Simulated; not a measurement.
# Eu2Se8K2P2, PBE: a self-consistent calculation at fixed positions

Program: an electronic-structure code (development build), plane waves with its own PAW datasets. The cell is strained, with displaced atoms. It was generated, and needn't be a real material.

## Input

Lengths are in Å, energies in eV and positions fractional. Keys for the starting density, mixing and convergence are left out.

```yaml
crystal:
  lattice:
    - [6.857027, -0.008973, -0.156608]
    - [-0.009111, 6.777401, -0.041081]
    - [-2.947238, -0.047317, 8.874334]
  atoms:
    - { symbol: Eu, position: [0.728715, 0.247898, 0.525793] }
    - { symbol: Eu, position: [0.270709, 0.739382, 0.453426] }
    - { symbol: Se, position: [0.065595, 0.233726, 0.830499] }
    - { symbol: Se, position: [0.894588, 0.735209, 0.151144] }
    - { symbol: Se, position: [0.152973, 0.247796, 0.455753] }
    - { symbol: Se, position: [0.876355, 0.753676, 0.564402] }
    - { symbol: Se, position: [0.485767, 0.017818, 0.248013] }
    - { symbol: Se, position: [0.485858, 0.498506, 0.746153] }
    - { symbol: Se, position: [0.515923, 0.973657, 0.740726] }
    - { symbol: Se, position: [0.473554, 0.483787, 0.261632] }
    - { symbol: K, position: [0.769846, 0.249862, 0.058117] }
    - { symbol: K, position: [0.197713, 0.758212, 0.925019] }
    - { symbol: P, position: [0.278249, 0.26131, 0.693686] }
    - { symbol: P, position: [0.708153, 0.735157, 0.332541] }
kpoints:
  mp_grid: { grid: [3, 3, 2], shift: [0.5, 0.5, 0.0] }
magnetization:
  spin_polarized: false
scf:
  occupations: { method: fermi_dirac }
  lower_state_search: "off"
hamiltonian:
  pseudopotentials: { kind: paw }
  xc: pbe
basis:
  ecutwfc: 420
```

## Result

- Free energy: -65871.3494 eV per cell, -4705.0964 eV per atom (its zero depends on the PAW datasets)
- Energy extrapolated to zero smearing: -65870.4197 eV per cell
- Valence electrons: 190
- k-points at the start of the run: 10
- Spin: not polarised

Electrons near each atom are the smooth valence density's integral over a sphere (radii in Å: Eu 1.40, Se 1.40, K 1.40, P 1.39). The spheres may overlap, only waves up to 11 Å⁻¹ are summed, and the values aren't ionic charges.

| Atom | Electrons |
|---|---|
| Eu 1 | 14.68 |
| Eu 2 | 14.66 |
| Se 3 | 15.09 |
| Se 4 | 14.96 |
| Se 5 | 15.20 |
| Se 6 | 15.21 |
| Se 7 | 15.01 |
| Se 8 | 15.24 |
| Se 9 | 14.96 |
| Se 10 | 15.09 |
| K 11 | 7.81 |
| K 12 | 7.80 |
| P 13 | 5.19 |
| P 14 | 4.87 |

Long-wave Fourier components of the smooth valence density, as its integral over the cell times exp(-iG·r), in electrons:

| h k l | d, Å | Re | Im |
|---|---|---|---|
| 0 0 1 | 8.804 | -33.5 | 1.83 |
| 0 1 0 | 6.777 | -0.48 | -0.83 |
| 1 0 0 | 6.458 | -16.6 | -1.86 |
| 1 0 -1 | 6.321 | -2.44 | -0.85 |
| 0 1 -1 | 5.402 | -14.4 | -1.11 |
| 0 1 1 | 5.340 | 17.2 | 4.29 |
| 1 -1 0 | 4.690 | 3.00 | 0.85 |
| 1 1 0 | 4.660 | -1.22 | 5.04 |
| 1 1 -1 | 4.628 | -12.8 | -4.54 |
| 1 -1 -1 | 4.617 | 14.5 | -4.57 |
| 1 0 1 | 4.530 | 10.5 | 8.70 |
| 0 0 2 | 4.402 | -16.3 | -0.03 |
| 1 0 -2 | 4.390 | 14.2 | 5.36 |
| 1 -1 1 | 3.785 | -18.3 | -0.11 |

This state isn't known to be the ground state.
